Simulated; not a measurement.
# K2As2Sn2, r2SCAN: a self-consistent calculation at fixed positions

Program: an electronic-structure code (development build), plane waves with its own PAW datasets. The cell is strained, with displaced atoms. It was generated, and needn't be a real material.

## Input

Lengths are in Å, energies in eV and positions fractional. Keys for the starting density, mixing and convergence are left out.

```yaml
crystal:
  lattice:
    - [4.108821, -0.005346, 0.008361]
    - [-2.05904, 3.569257, 0.006448]
    - [0.026173, 0.038421, 12.848754]
  atoms:
    - { symbol: K, position: [0.327576, 0.686426, 0.004253] }
    - { symbol: K, position: [0.685825, 0.347344, 0.488554] }
    - { symbol: As, position: [0.358964, 0.705401, 0.685421] }
    - { symbol: As, position: [0.686189, 0.386758, 0.168883] }
    - { symbol: Sn, position: [0.988758, 0.037214, 0.269735] }
    - { symbol: Sn, position: [0.048967, 0.036781, 0.776672] }
kpoints:
  mp_grid: { grid: [5, 5, 2], shift: [0.5, 0.5, 0.0] }
magnetization:
  spin_polarized: false
scf:
  occupations: { method: fermi_dirac }
  lower_state_search: "off"
hamiltonian:
  pseudopotentials: { kind: paw }
  xc: r2scan
basis:
  ecutwfc: 500
```

## Result

- Free energy: -24894.1607 eV per cell, -4149.0268 eV per atom (its zero depends on the PAW datasets)
- Energy extrapolated to zero smearing: -24894.1599 eV per cell
- Valence electrons: 76
- k-points at the start of the run: 26
- Spin: not polarised

Electrons near each atom are the smooth valence density's integral over a sphere (radii in Å: K 1.40, As 1.40, Sn 1.40). The spheres may overlap, only waves up to 11 Å⁻¹ are summed, and the values aren't ionic charges.

| Atom | Electrons |
|---|---|
| K 1 | 7.86 |
| K 2 | 7.83 |
| As 3 | 14.15 |
| As 4 | 14.13 |
| Sn 5 | 12.23 |
| Sn 6 | 12.27 |

Long-wave Fourier components of the smooth valence density, as the integral over the cell of the density times exp(-iG·r), in electrons:

| h k l | d, Å | Re | Im |
|---|---|---|---|
| 0 0 1 | 12.848 | 1.98 | -0.24 |
| 0 0 2 | 6.424 | -24.6 | -13.8 |
| 0 0 3 | 4.283 | -1.80 | -4.95 |
| 0 1 0 | 3.567 | 1.06 | -0.26 |
| 1 -1 0 | 3.564 | 1.76 | 0.22 |
| 1 0 0 | 3.556 | 1.80 | -0.33 |
| 0 1 1 | 3.442 | -17.7 | 6.73 |
| 1 -1 1 | 3.435 | -13.7 | -2.25 |
| 1 -1 -1 | 3.434 | 15.0 | 2.13 |
| 1 0 1 | 3.433 | 20.8 | -5.24 |
| 0 1 -1 | 3.431 | 14.8 | -2.75 |
| 1 0 -1 | 3.422 | -19.7 | 0.51 |
| 0 0 4 | 3.212 | 19.0 | 11.2 |
| 0 1 2 | 3.126 | -11.1 | 14.4 |

This state isn't known to be the ground state.
